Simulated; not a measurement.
# SeZr, PBE: a self-consistent calculation at fixed positions

Program: an electronic-structure code (development build), plane waves with its own PAW datasets. The cell is a known structure type with other elements put in, then strained and with its atoms displaced. It was generated, and needn't be a real material.

## Input

Lengths are in Å, energies in eV and positions fractional. Keys for the starting density, mixing and convergence are left out.

```yaml
crystal:
  lattice:
    - [-0.056571, 2.690458, 2.683032]
    - [2.65955, 0.026502, 2.599959]
    - [2.623955, 2.571789, 0.062098]
  atoms:
    - { symbol: Se, position: [0.540921, 0.524752, 0.480962] }
    - { symbol: Zr, position: [0.013542, 0.017367, 0.991256] }
kpoints:
  mp_grid: { grid: [6, 6, 6], shift: [0.0, 0.0, 0.0] }
magnetization:
  spin_polarized: false
scf:
  occupations: { method: fermi_dirac }
  lower_state_search: "off"
hamiltonian:
  pseudopotentials: { kind: paw }
  xc: pbe
basis:
  ecutwfc: 420
```

## Result

- Free energy: -9654.6219 eV per cell, -4827.3110 eV per atom (its zero depends on the PAW datasets)
- Energy extrapolated to zero smearing: -9654.5952 eV per cell
- Valence electrons: 28
- k-points at the start of the run: 112
- Spin: not polarised

Electrons near each atom are the smooth valence density's integral over a sphere (radii in Å: Se 1.40, Zr 1.40). The spheres may overlap, only waves up to 11 Å⁻¹ are summed, and the values aren't ionic charges.

| Atom | Electrons |
|---|---|
| Se 1 | 15.57 |
| Zr 2 | 10.33 |

Long-wave Fourier components of the smooth valence density, as its integral over the cell times exp(-iG·r), in electrons:

| h k l | d, Å | Re | Im |
|---|---|---|---|
| 1 0 0 | 3.139 | -4.60 | 2.35 |
| 1 1 1 | 3.052 | -4.54 | 2.37 |
| 0 1 0 | 3.008 | -4.86 | 1.05 |
| 0 0 1 | 2.955 | -4.90 | -0.98 |
| 0 1 1 | 2.669 | 15.2 | -0.64 |
| 1 0 1 | 2.614 | 14.7 | -1.50 |
| 1 1 0 | 2.607 | 13.9 | -4.89 |
| 1 -1 0 | 1.900 | 10.2 | -0.69 |
| 2 1 1 | 1.899 | 9.03 | -4.50 |
| 1 0 -1 | 1.871 | 9.47 | -3.07 |
| 1 2 1 | 1.859 | 9.11 | -3.80 |
| 1 1 2 | 1.836 | 9.63 | -1.45 |
| 0 1 -1 | 1.797 | 9.11 | -2.30 |
| 1 -1 -1 | 1.630 | -4.14 | 1.32 |

This state isn't known to be the ground state.
